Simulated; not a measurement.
# Nd2O2, PBE +U: a self-consistent calculation at fixed positions

Program: an electronic-structure code (development build), plane waves with its own PAW datasets. The cell is a known structure type with other elements put in, at an estimated volume. It was generated, and needn't be a real material.

## Input

Lengths are in Å, energies in eV and positions fractional. Keys for the starting density, mixing and convergence are left out.

```yaml
crystal:
  lattice:
    - [5.11555301, 2.55777651, 2.55777651]
    - [2.55777651, 5.11555301, 2.55777651]
    - [2.55777651, 2.55777651, 5.11555301]
  atoms:
    - { symbol: Nd, position: [0.0, 0.0, 0.0], spin: 4.0 }
    - { symbol: Nd, position: [0.5, 0.5, 0.5], spin: 4.0 }
    - { symbol: O, position: [0.25, 0.25, 0.25] }
    - { symbol: O, position: [0.75, 0.75, 0.75] }
kpoints:
  mp_grid: { grid: [6, 6, 6], shift: [0.0, 0.0, 0.0] }
magnetization:
  spin_polarized: true
scf:
  occupations: { method: gaussian, width: 0.0239 }
hamiltonian:
  pseudopotentials: { kind: paw }
  xc: pbe
  hubbard:
    projectors: all-electron-ortho-atomic
    sites: [{ species: Nd, l: f, u_eff: 3.82 }]
basis:
  ecutwfc: 420
```

## Result

- Free energy: -15801.7323 eV per cell, -3950.4331 eV per atom (its zero depends on the PAW datasets)
- Energy extrapolated to zero smearing: -15801.7320 eV per cell
- Valence electrons: 40
- k-points at the start of the run: 112 (the crystal's symmetry wasn't imposed)
- Spin: collinear
- Total spin moment of the cell: about 6.5 μB

Electrons near each atom are the smooth valence density's integral over a sphere (radii in Å: Nd 1.40, O 0.95). The spheres may overlap, only waves up to 11 Å⁻¹ are summed, and the values aren't ionic charges. The spin moments are the program's own, from other spheres that don't overlap.

| Atom | Electrons | Spin moment, μB |
|---|---|---|
| Nd 1 | 11.58 | 3.05 |
| Nd 2 | 11.58 | 3.05 |
| O 3 | 5.62 | -0.03 |
| O 4 | 5.62 | -0.03 |

Long-wave Fourier components of the smooth valence density, as its integral over the cell times exp(-iG·r), in electrons:

| h k l | d, Å | Re | Im |
|---|---|---|---|
| 2 2 2 | 2.954 | 3.97 | 0.00 |
| 0 1 1 | 2.954 | 3.97 | 0.00 |
| 1 0 1 | 2.954 | 3.97 | 0.00 |
| 1 1 0 | 2.954 | 3.97 | 0.00 |
| 1 2 1 | 2.558 | 18.4 | 0.00 |
| 2 1 1 | 2.558 | 18.4 | 0.00 |
| 1 1 2 | 2.558 | 18.4 | 0.00 |
| 2 3 3 | 1.809 | 9.78 | 0.00 |
| 3 3 2 | 1.809 | 9.78 | 0.00 |
| 3 2 3 | 1.809 | 9.78 | 0.00 |
| 1 -1 0 | 1.809 | 9.79 | 0.00 |
| 0 1 -1 | 1.809 | 9.79 | 0.00 |
| 1 0 -1 | 1.809 | 9.79 | 0.00 |
| 3 4 3 | 1.542 | -1.32 | 0.00 |

This state isn't known to be the ground state. An open f shell has many self-consistent states, and a run often ends in a higher one.
